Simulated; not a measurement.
# Li2Fe2F7P, revPBE +U: a self-consistent calculation at fixed positions

Program: an electronic-structure code (development build), plane waves with its own PAW datasets. The cell is a crystal's, with a point defect. It was generated, and needn't be a real material.

## Input

Lengths are in Å, energies in eV and positions fractional. Keys for the starting density, mixing and convergence are left out.

```yaml
crystal:
  lattice:
    - [5.387695, -0.037851, 0.160868]
    - [-0.032389, 4.879647, -0.01682]
    - [-2.106528, -0.002427, 5.027958]
  symmetry: { detect: false, time_reversal: true }
  atoms:
    - { symbol: Li, position: [0.488523, 0.505866, 0.999872] }
    - { symbol: Li, position: [0.505329, 0.998609, 0.510083] }
    - { symbol: Fe, position: [0.006782, 0.997541, 0.012534], spin: 4.0 }
    - { symbol: Fe, position: [0.009918, 0.503072, 0.490352], spin: -4.0 }
    - { symbol: F, position: [0.87665, 0.781011, 0.669333] }
    - { symbol: F, position: [0.148556, 0.285968, 0.817331] }
    - { symbol: P, position: [0.139448, 0.200561, 0.329821] }
    - { symbol: F, position: [0.845727, 0.705338, 0.169894] }
    - { symbol: F, position: [0.317625, 0.695008, 0.623297] }
    - { symbol: F, position: [0.687541, 0.172491, 0.87723] }
    - { symbol: F, position: [0.665831, 0.320158, 0.377992] }
    - { symbol: F, position: [0.318653, 0.826526, 0.137351] }
kpoints:
  mp_grid: { grid: [4, 4, 4], shift: [0.0, 0.5, 0.0] }
magnetization:
  spin_polarized: true
scf:
  occupations: { method: fermi_dirac }
  lower_state_search: standard
hamiltonian:
  pseudopotentials: { kind: paw }
  xc: revpbe
  hubbard:
    projectors: all-electron-ortho-atomic
    sites: [{ species: Fe, l: d, u_eff: 5.09 }]
basis:
  ecutwfc: 420
```

## Result

- Free energy: -15802.2182 eV per cell, -1316.8515 eV per atom (its zero depends on the PAW datasets)
- Energy extrapolated to zero smearing: -15802.2177 eV per cell
- Valence electrons: 92
- k-points at the start of the run: 32
- Spin: collinear
- Total spin moment of the cell: about -6.0 μB

Electrons near each atom are the smooth valence density's integral over a sphere (radii in Å: Li 1.40, Fe 1.40, F 0.96, P 1.39). The spheres may overlap, only waves up to 11 Å⁻¹ are summed, and the values aren't ionic charges. The spin moments are the program's own, from other spheres that don't overlap.

| Atom | Electrons | Spin moment, μB |
|---|---|---|
| Li 1 | 3.04 | 0.00 |
| Li 2 | 3.45 | 0.01 |
| Fe 3 | 16.82 | -2.86 |
| Fe 4 | 16.72 | -2.96 |
| F 5 | 6.76 | -0.04 |
| F 6 | 6.76 | -0.04 |
| P 7 | 5.31 | 0.33 |
| F 8 | 6.77 | -0.05 |
| F 9 | 6.77 | -0.04 |
| F 10 | 6.74 | -0.03 |
| F 11 | 6.72 | 0.01 |
| F 12 | 6.77 | -0.04 |

Long-wave Fourier components of the smooth valence density, as its integral over the cell times exp(-iG·r), in electrons:

| h k l | d, Å | Re | Im |
|---|---|---|---|
| 0 0 1 | 5.088 | 0.53 | 0.79 |
| 1 0 0 | 5.031 | 25.9 | 0.38 |
| 0 1 0 | 4.879 | 0.12 | 3.86 |
| 1 0 -1 | 4.468 | -1.67 | -1.10 |
| 0 1 -1 | 3.533 | 21.9 | -2.48 |
| 1 -1 0 | 3.529 | -4.84 | -2.89 |
| 0 1 1 | 3.510 | 28.3 | -1.21 |
| 1 1 0 | 3.476 | 3.65 | 3.07 |
| 1 -1 -1 | 3.308 | 35.9 | -1.58 |
| 1 1 -1 | 3.282 | 29.2 | -0.44 |
| 1 0 1 | 3.069 | 3.86 | 1.31 |
| 1 0 -2 | 2.692 | 19.2 | 1.94 |
| 2 0 -1 | 2.667 | -4.38 | 1.16 |
| 1 -1 1 | 2.613 | 12.4 | 2.82 |

This state isn't known to be the ground state.
